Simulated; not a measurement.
# Sm4Sn4Te4, a composed functional: a self-consistent calculation at fixed positions

Program: an electronic-structure code (development build), plane waves with its own PAW datasets. The cell is a known structure type with other elements put in, then strained and with its atoms displaced. It was generated, and needn't be a real material.

## Input

Lengths are in Å, energies in eV and positions fractional. Keys for the starting density, mixing and convergence are left out.

```yaml
crystal:
  lattice:
    - [7.949562, 0.099221, -0.004413]
    - [0.053278, 4.11046, 0.023723]
    - [-0.005787, 0.057936, 10.586438]
  atoms:
    - { symbol: Sm, position: [0.237037, 0.247478, 0.325174] }
    - { symbol: Sm, position: [0.28211, 0.706887, 0.856193] }
    - { symbol: Sm, position: [0.72202, 0.226276, 0.14438] }
    - { symbol: Sm, position: [0.754982, 0.729312, 0.651799] }
    - { symbol: Sn, position: [0.062194, 0.260525, 0.040386] }
    - { symbol: Sn, position: [0.366858, 0.715675, 0.525458] }
    - { symbol: Sn, position: [0.596235, 0.285269, 0.470948] }
    - { symbol: Sn, position: [0.906894, 0.719198, 0.956773] }
    - { symbol: Te, position: [0.083637, 0.251992, 0.640948] }
    - { symbol: Te, position: [0.42804, 0.781044, 0.145005] }
    - { symbol: Te, position: [0.599155, 0.267206, 0.842662] }
    - { symbol: Te, position: [0.90867, 0.724047, 0.348495] }
kpoints:
  mp_grid: { grid: [3, 5, 2], shift: [0.0, 0.5, 0.5] }
magnetization:
  spin_polarized: false
scf:
  occupations: { method: fermi_dirac }
  lower_state_search: standard
hamiltonian:
  pseudopotentials: { kind: paw }
  xc: { exchange: r2scan, correlation: pbe }
basis:
  ecutwfc: 500
```

## Result

- Free energy: -85149.3682 eV per cell, -7095.7807 eV per atom (its zero depends on the PAW datasets)
- Energy extrapolated to zero smearing: -85149.0486 eV per cell
- Valence electrons: 184
- k-points at the start of the run: 15
- Spin: not polarised

Electrons near each atom are the smooth valence density's integral over a sphere (radii in Å: Sm 1.40, Sn 1.40, Te 1.40). The spheres may overlap, only waves up to 11 Å⁻¹ are summed, and the values aren't ionic charges.

| Atom | Electrons |
|---|---|
| Sm 1 | 13.67 |
| Sm 2 | 13.64 |
| Sm 3 | 13.70 |
| Sm 4 | 13.69 |
| Sn 5 | 12.59 |
| Sn 6 | 12.35 |
| Sn 7 | 12.38 |
| Sn 8 | 12.55 |
| Te 9 | 14.11 |
| Te 10 | 14.24 |
| Te 11 | 14.23 |
| Te 12 | 14.13 |

Long-wave Fourier components of the smooth valence density, as its integral over the cell times exp(-iG·r), in electrons:

| h k l | d, Å | Re | Im |
|---|---|---|---|
| 0 0 1 | 10.586 | 1.72 | -1.18 |
| 1 0 0 | 7.948 | -0.45 | 2.87 |
| 1 0 -1 | 6.360 | 8.67 | 3.42 |
| 1 0 1 | 6.352 | 3.73 | 2.96 |
| 0 0 2 | 5.293 | 8.42 | -1.99 |
| 1 0 -2 | 4.408 | -5.82 | 0.06 |
| 1 0 2 | 4.403 | 11.5 | 0.00 |
| 0 1 0 | 4.109 | -10.7 | -0.84 |
| 2 0 0 | 3.974 | -6.55 | 0.86 |
| 0 1 1 | 3.845 | -2.83 | -6.79 |
| 0 1 -1 | 3.816 | 9.78 | 6.06 |
| 2 0 -1 | 3.722 | -9.76 | 4.37 |
| 2 0 1 | 3.719 | 23.1 | -0.65 |
| 1 1 0 | 3.689 | 1.03 | -1.83 |

This state isn't known to be the ground state.
